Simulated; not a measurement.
# Pb2Pt4Ga8, a composed functional: a self-consistent calculation at fixed positions

Program: an electronic-structure code (development build), plane waves with its own PAW datasets. The cell is a known structure type with other elements put in, at an estimated volume. It was generated, and needn't be a real material.

## Input

Lengths are in Å, energies in eV and positions fractional. Keys for the starting density, mixing and convergence are left out.

```yaml
crystal:
  lattice:
    - [6.829948, 0.0, 0.0]
    - [-3.166907, 6.717529, 0.0]
    - [-1.997705, -1.798003, 5.584944]
  atoms:
    - { symbol: Pb, position: [0.75, 0.8609, 0.143] }
    - { symbol: Pb, position: [0.25, 0.1391, 0.857] }
    - { symbol: Pt, position: [0.0, 0.5, 0.5] }
    - { symbol: Pt, position: [0.5, 0.0, 0.5] }
    - { symbol: Pt, position: [0.0, 0.5, 0.0] }
    - { symbol: Pt, position: [0.5, 0.5, 0.5] }
    - { symbol: Ga, position: [0.598, 0.282, 0.35] }
    - { symbol: Ga, position: [0.402, 0.718, 0.65] }
    - { symbol: Ga, position: [0.336, 0.5, 0.12] }
    - { symbol: Ga, position: [0.664, 0.5, 0.88] }
    - { symbol: Ga, position: [0.163, 0.85, 0.176] }
    - { symbol: Ga, position: [0.837, 0.15, 0.824] }
    - { symbol: Ga, position: [0.127, 0.274, 0.481] }
    - { symbol: Ga, position: [0.873, 0.726, 0.519] }
kpoints:
  mp_grid: { grid: [3, 3, 3], shift: [0.0, 0.5, 0.5] }
magnetization:
  spin_polarized: false
scf:
  occupations: { method: fermi_dirac }
  lower_state_search: "off"
hamiltonian:
  pseudopotentials: { kind: paw }
  xc:
    exchange: { pbe: { weight: 1.0, kappa: 0.817, mu: 0.2244 } }
    correlation: { pbe: { weight: 1.0, beta: 0.0872 } }
basis:
  ecutwfc: 420
```

## Result

- Free energy: -104123.0878 eV per cell, -7437.3634 eV per atom (its zero depends on the PAW datasets)
- Energy extrapolated to zero smearing: -104123.0094 eV per cell
- Valence electrons: 204
- k-points at the start of the run: 14
- Spin: not polarised

Electrons near each atom are the smooth valence density's integral over a sphere (radii in Å: Pb 1.40, Pt 1.40, Ga 1.40). The spheres may overlap, only waves up to 11 Å⁻¹ are summed, and the values aren't ionic charges.

| Atom | Electrons |
|---|---|
| Pb 1 | 12.17 |
| Pb 2 | 12.17 |
| Pt 3 | 17.52 |
| Pt 4 | 17.49 |
| Pt 5 | 17.58 |
| Pt 6 | 17.89 |
| Ga 7 | 12.78 |
| Ga 8 | 12.78 |
| Ga 9 | 12.75 |
| Ga 10 | 12.75 |
| Ga 11 | 12.54 |
| Ga 12 | 12.54 |
| Ga 13 | 12.55 |
| Ga 14 | 12.55 |

Long-wave Fourier components of the smooth valence density, as its integral over the cell times exp(-iG·r), in electrons:

| h k l | d, Å | Re | Im |
|---|---|---|---|
| 0 1 0 | 6.394 | -34.6 | 0.00 |
| 1 -1 0 | 5.921 | -6.08 | 0.00 |
| 1 0 0 | 5.611 | -2.57 | 0.00 |
| 0 0 1 | 5.585 | -26.0 | 0.00 |
| 1 0 -1 | 5.191 | 26.7 | 0.00 |
| 0 1 -1 | 5.041 | -4.68 | 0.00 |
| 1 -1 -1 | 4.427 | 15.0 | 0.00 |
| 1 -1 1 | 3.776 | -3.14 | 0.00 |
| 1 1 -1 | 3.724 | -13.7 | 0.00 |
| 0 1 1 | 3.684 | 10.2 | 0.00 |
| 1 -2 0 | 3.671 | -10.1 | 0.00 |
| 1 1 0 | 3.452 | -9.86 | 0.00 |
| 1 0 1 | 3.323 | 11.5 | 0.00 |
| 2 -1 -1 | 3.298 | -40.7 | 0.00 |

This state isn't known to be the ground state.
